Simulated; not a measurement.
# Fe2N4C2, PBE: a self-consistent calculation at fixed positions

Program: an electronic-structure code (development build), plane waves with its own PAW datasets. The cell is strained, with displaced atoms. It was generated, and needn't be a real material.

## Input

Lengths are in Å, energies in eV and positions fractional. Keys for the starting density, mixing and convergence are left out.

```yaml
crystal:
  lattice:
    - [1.610067, 2.840053, 0.030451]
    - [-1.604123, 2.836622, 0.032157]
    - [-0.004908, 0.103952, 9.47865]
  atoms:
    - { symbol: Fe, position: [0.002274, 0.001867, 0.503517] }
    - { symbol: Fe, position: [0.005314, 0.003604, 0.999094] }
    - { symbol: "N", position: [0.670561, 0.670177, 0.378759] }
    - { symbol: "N", position: [0.329999, 0.336836, 0.87639] }
    - { symbol: "N", position: [0.658327, 0.683303, 0.12138] }
    - { symbol: "N", position: [0.330228, 0.340682, 0.621488] }
    - { symbol: C, position: [0.67748, 0.662643, 0.25132] }
    - { symbol: C, position: [0.324725, 0.341565, 0.749728] }
kpoints:
  mp_grid: { grid: [6, 6, 2], shift: [0.5, 0.5, 0.0] }
magnetization:
  spin_polarized: false
scf:
  occupations: { method: fermi_dirac }
  lower_state_search: "off"
hamiltonian:
  pseudopotentials: { kind: paw }
  xc: pbe
basis:
  ecutwfc: 420
```

## Result

- Free energy: -10994.9152 eV per cell, -1374.3644 eV per atom (its zero depends on the PAW datasets)
- Energy extrapolated to zero smearing: -10994.7602 eV per cell
- Valence electrons: 60
- k-points at the start of the run: 36
- Spin: not polarised

Electrons near each atom are the smooth valence density's integral over a sphere (radii in Å: Fe 1.40, N 1.02, C 1.06). The spheres may overlap, only waves up to 11 Å⁻¹ are summed, and the values aren't ionic charges.

| Atom | Electrons |
|---|---|
| Fe 1 | 15.48 |
| Fe 2 | 15.45 |
| N 3 | 5.34 |
| N 4 | 5.36 |
| N 5 | 5.29 |
| N 6 | 5.34 |
| C 7 | 5.29 |
| C 8 | 5.38 |

Long-wave Fourier components of the smooth valence density, as the integral over the cell of the density times exp(-iG·r), in electrons:

| h k l | d, Å | Re | Im |
|---|---|---|---|
| 0 0 1 | 9.477 | -0.08 | 0.48 |
| 0 0 2 | 4.739 | 22.0 | -0.41 |
| 0 0 3 | 3.159 | -0.02 | 0.87 |
| 1 1 0 | 2.838 | 13.3 | -0.64 |
| 1 0 0 | 2.799 | 13.7 | -0.64 |
| 0 1 0 | 2.794 | 13.5 | -0.06 |
| 1 1 1 | 2.735 | -10.8 | 0.22 |
| 1 1 -1 | 2.702 | 10.6 | -0.93 |
| 1 0 1 | 2.692 | 10.7 | 0.09 |
| 0 1 1 | 2.689 | 10.9 | -0.19 |
| 1 0 -1 | 2.678 | -10.9 | -0.67 |
| 0 1 -1 | 2.672 | -10.3 | 0.08 |
| 1 1 2 | 2.459 | 21.7 | -1.34 |
| 1 0 2 | 2.421 | 21.0 | -0.57 |

This state isn't known to be the ground state. Spin polarisation was switched off, and a magnetic state may lie much lower.
